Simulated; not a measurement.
# Rh, a composed functional: a self-consistent calculation at fixed positions

Program: an electronic-structure code (development build), plane waves with its own PAW datasets. The system is an isolated atom, molecule or cluster in a periodic box.

## Input

Lengths are in Å, energies in eV and positions fractional. Keys for the starting density, mixing and convergence are left out.

```yaml
crystal:
  lattice:
    - [10.367706, 0.0, 0.0]
    - [0.0, 9.259284, 0.0]
    - [0.0, 0.0, 9.931888]
  atoms:
    - { symbol: Rh, position: [0.169687, 0.101186, 0.153702] }
kpoints:
  mp_grid: { grid: [1, 1, 1], shift: [0.0, 0.0, 0.0] }
magnetization:
  spin_polarized: false
scf:
  occupations: { method: fermi_dirac }
  lower_state_search: "off"
hamiltonian:
  pseudopotentials: { kind: paw }
  xc: { exchange: r2scan, correlation: pbesol }
basis:
  ecutwfc: 500
```

## Result

- Free energy: -6416.5430 eV per cell, -6416.5430 eV per atom (its zero depends on the PAW datasets)
- Energy extrapolated to zero smearing: -6416.3751 eV per cell
- Valence electrons: 17
- k-points at the start of the run: 1
- Spin: not polarised

Electrons near each atom are the smooth valence density's integral over a sphere (radii in Å: Rh 1.40). The spheres may overlap, only waves up to 11 Å⁻¹ are summed, and the values aren't ionic charges.

| Atom | Electrons |
|---|---|
| Rh 1 | 15.89 |

Long-wave Fourier components of the smooth valence density, as its integral over the cell times exp(-iG·r), in electrons:

| h k l | d, Å | Re | Im |
|---|---|---|---|
| 1 0 0 | 10.368 | 7.88 | -14.3 |
| 0 0 1 | 9.932 | 9.24 | -13.4 |
| 0 1 0 | 9.259 | 13.0 | -9.58 |
| 1 0 1 | 7.172 | -6.94 | -14.0 |
| 1 0 -1 | 7.172 | 15.5 | -1.56 |
| 1 1 0 | 6.906 | -2.03 | -15.4 |
| 1 -1 0 | 6.906 | 14.1 | -6.47 |
| 0 1 1 | 6.773 | -0.47 | -15.4 |
| 0 1 -1 | 6.773 | 14.6 | 5.00 |
| 1 1 1 | 5.670 | -13.2 | -6.77 |
| 1 1 -1 | 5.670 | 11.0 | -9.97 |
| 1 -1 1 | 5.670 | 2.58 | -14.6 |
| 1 -1 -1 | 5.670 | 12.8 | 7.57 |
| 2 0 0 | 5.184 | -7.71 | -12.3 |

This state isn't known to be the ground state.
